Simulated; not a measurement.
# O12Ba4Y2Ru2, PBE: a self-consistent calculation at fixed positions

Program: an electronic-structure code (development build), plane waves with its own PAW datasets. The cell is a slab in vacuum. It was generated, and needn't be a real material.

## Input

Lengths are in Å, energies in eV and positions fractional. Keys for the starting density, mixing and convergence are left out.

```yaml
crystal:
  lattice:
    - [5.787173, 0.0, 0.0]
    - [2.831523, 5.05953, 0.0]
    - [0.0, 0.0, 19.215712]
  atoms:
    - { symbol: O, position: [0.311145, 0.308726, 0.02572] }
    - { symbol: O, position: [0.650627, 0.618751, 0.274545] }
    - { symbol: O, position: [0.970165, 0.507075, 0.164304] }
    - { symbol: O, position: [0.326262, 0.796409, 0.407951] }
    - { symbol: O, position: [0.954416, 0.931801, 0.166393] }
    - { symbol: O, position: [0.32254, 0.248341, 0.410057] }
    - { symbol: O, position: [0.282907, 0.763482, 0.025328] }
    - { symbol: O, position: [0.642137, 0.110302, 0.271844] }
    - { symbol: O, position: [0.489639, 0.918848, 0.161179] }
    - { symbol: O, position: [0.839148, 0.234104, 0.404196] }
    - { symbol: O, position: [0.772669, 0.320647, 0.027814] }
    - { symbol: O, position: [0.128411, 0.616375, 0.27831] }
    - { symbol: Ba, position: [0.471437, 0.458072, 0.158344] }
    - { symbol: Ba, position: [0.817111, 0.792886, 0.402899] }
    - { symbol: Ba, position: [0.799008, 0.804821, 0.03202] }
    - { symbol: Ba, position: [0.112274, 0.146255, 0.277051] }
    - { symbol: "Y", position: [0.126293, 0.135291, 0.103451] }
    - { symbol: "Y", position: [0.479401, 0.435526, 0.338174] }
    - { symbol: Ru, position: [0.76291, 0.806214, 0.215157] }
    - { symbol: Ru, position: [0.17788, 0.093571, 0.465331] }
kpoints:
  mp_grid: { grid: [4, 4, 1], shift: [0.0, 0.0, 0.0] }
magnetization:
  spin_polarized: false
scf:
  occupations: { method: fermi_dirac }
  lower_state_search: "off"
hamiltonian:
  pseudopotentials: { kind: paw }
  xc: pbe
basis:
  ecutwfc: 420
```

## Result

- Free energy: -50068.2476 eV per cell, -2503.4124 eV per atom (its zero depends on the PAW datasets)
- Energy extrapolated to zero smearing: -50067.9299 eV per cell
- Valence electrons: 166
- k-points at the start of the run: 10
- Spin: not polarised

Electrons near each atom are the smooth valence density's integral over a sphere (radii in Å: O 0.95, Ba 1.40, Y 1.40, Ru 1.40). The spheres may overlap, only waves up to 11 Å⁻¹ are summed, and the values aren't ionic charges.

| Atom | Electrons |
|---|---|
| O 1 | 5.39 |
| O 2 | 5.75 |
| O 3 | 5.77 |
| O 4 | 5.67 |
| O 5 | 5.75 |
| O 6 | 5.70 |
| O 7 | 5.38 |
| O 8 | 5.77 |
| O 9 | 5.86 |
| O 10 | 5.61 |
| O 11 | 5.41 |
| O 12 | 5.67 |
| Ba 13 | 7.42 |
| Ba 14 | 7.38 |
| Ba 15 | 7.34 |
| Ba 16 | 7.42 |
| Y 17 | 9.16 |
| Y 18 | 9.42 |
| Ru 19 | 16.79 |
| Ru 20 | 15.50 |

Long-wave Fourier components of the smooth valence density, as its integral over the cell times exp(-iG·r), in electrons:

| h k l | d, Å | Re | Im |
|---|---|---|---|
| 0 0 1 | 19.216 | 5.41 | -105 |
| 0 0 2 | 9.608 | -3.84 | -0.44 |
| 0 0 3 | 6.405 | -0.48 | -23.5 |
| 0 1 0 | 5.059 | 13.2 | -0.38 |
| 1 0 0 | 5.050 | 5.34 | -2.39 |
| 1 1 0 | 4.997 | -8.12 | -6.50 |
| 0 1 1 | 4.893 | -1.00 | 5.47 |
| 0 1 -1 | 4.893 | -14.0 | 13.3 |
| 1 0 1 | 4.884 | 9.45 | 10.6 |
| 1 0 -1 | 4.884 | -7.32 | 12.0 |
| 1 1 1 | 4.836 | 0.31 | 17.4 |
| 1 1 -1 | 4.836 | -6.35 | 1.63 |
| 0 0 4 | 4.804 | 11.0 | 15.3 |
| 0 1 2 | 4.477 | 18.7 | -20.5 |

This state isn't known to be the ground state.
